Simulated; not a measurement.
# Cl8Pb4, PBE: a self-consistent calculation at fixed positions

Program: an electronic-structure code (development build), plane waves with its own PAW datasets. The cell is disordered. It was generated, and needn't be a real material.

## Input

Lengths are in Å, energies in eV and positions fractional. Keys for the starting density, mixing and convergence are left out.

```yaml
crystal:
  lattice:
    - [6.326824, 0.538733, 1.790357]
    - [0.425224, 6.911683, -1.039327]
    - [-1.272688, -0.530237, 8.246148]
  atoms:
    - { symbol: Cl, position: [0.977153, 0.301058, 0.6982] }
    - { symbol: Cl, position: [0.198243, 0.284107, 0.004366] }
    - { symbol: Cl, position: [0.244661, 0.947356, 0.715618] }
    - { symbol: Cl, position: [0.982055, 0.33533, 0.341133] }
    - { symbol: Cl, position: [0.54031, 0.168385, 0.244863] }
    - { symbol: Cl, position: [0.371689, 0.787023, 0.988558] }
    - { symbol: Cl, position: [0.973308, 0.676852, 0.059839] }
    - { symbol: Cl, position: [0.648817, 0.44211, 0.99454] }
    - { symbol: Pb, position: [0.764649, 0.976234, 0.866177] }
    - { symbol: Pb, position: [0.468317, 0.336595, 0.645845] }
    - { symbol: Pb, position: [0.40626, 0.646593, 0.359652] }
    - { symbol: Pb, position: [0.851021, 0.931024, 0.433] }
kpoints:
  mp_grid: { grid: [3, 3, 3], shift: [0.0, 0.5, 0.0] }
magnetization:
  spin_polarized: false
scf:
  occupations: { method: fermi_dirac }
  lower_state_search: "off"
hamiltonian:
  pseudopotentials: { kind: paw }
  xc: pbe
basis:
  ecutwfc: 420
```

## Result

- Free energy: -56264.2609 eV per cell, -4688.6884 eV per atom (its zero depends on the PAW datasets)
- Energy extrapolated to zero smearing: -56264.0937 eV per cell
- Valence electrons: 112
- k-points at the start of the run: 14
- Spin: not polarised

Electrons near each atom are the smooth valence density's integral over a sphere (radii in Å: Cl 1.28, Pb 1.40). The spheres may overlap, only waves up to 11 Å⁻¹ are summed, and the values aren't ionic charges.

| Atom | Electrons |
|---|---|
| Cl 1 | 6.09 |
| Cl 2 | 6.02 |
| Cl 3 | 6.09 |
| Cl 4 | 6.04 |
| Cl 5 | 6.08 |
| Cl 6 | 6.06 |
| Cl 7 | 6.04 |
| Cl 8 | 6.07 |
| Pb 9 | 11.66 |
| Pb 10 | 11.68 |
| Pb 11 | 11.68 |
| Pb 12 | 11.73 |

Long-wave Fourier components of the smooth valence density, as its integral over the cell times exp(-iG·r), in electrons:

| h k l | d, Å | Re | Im |
|---|---|---|---|
| 0 0 1 | 8.076 | 0.10 | 3.05 |
| 0 1 0 | 6.777 | 4.59 | -5.33 |
| 1 0 0 | 6.498 | -6.64 | 4.93 |
| 0 1 -1 | 5.912 | -11.5 | -5.23 |
| 1 0 1 | 5.456 | 1.26 | 1.33 |
| 1 1 0 | 5.023 | 11.4 | 13.3 |
| 1 0 -1 | 4.744 | 1.85 | 0.59 |
| 0 1 1 | 4.683 | 9.05 | 11.5 |
| 1 -1 0 | 4.417 | 7.65 | 12.5 |
| 1 1 -1 | 4.390 | -9.12 | -4.23 |
| 1 -1 1 | 4.357 | -1.54 | -1.16 |
| 1 1 1 | 4.151 | -10.6 | -4.34 |
| 0 0 2 | 4.038 | 3.93 | 13.0 |
| 0 1 -2 | 3.889 | 12.4 | 0.05 |

This state isn't known to be the ground state.
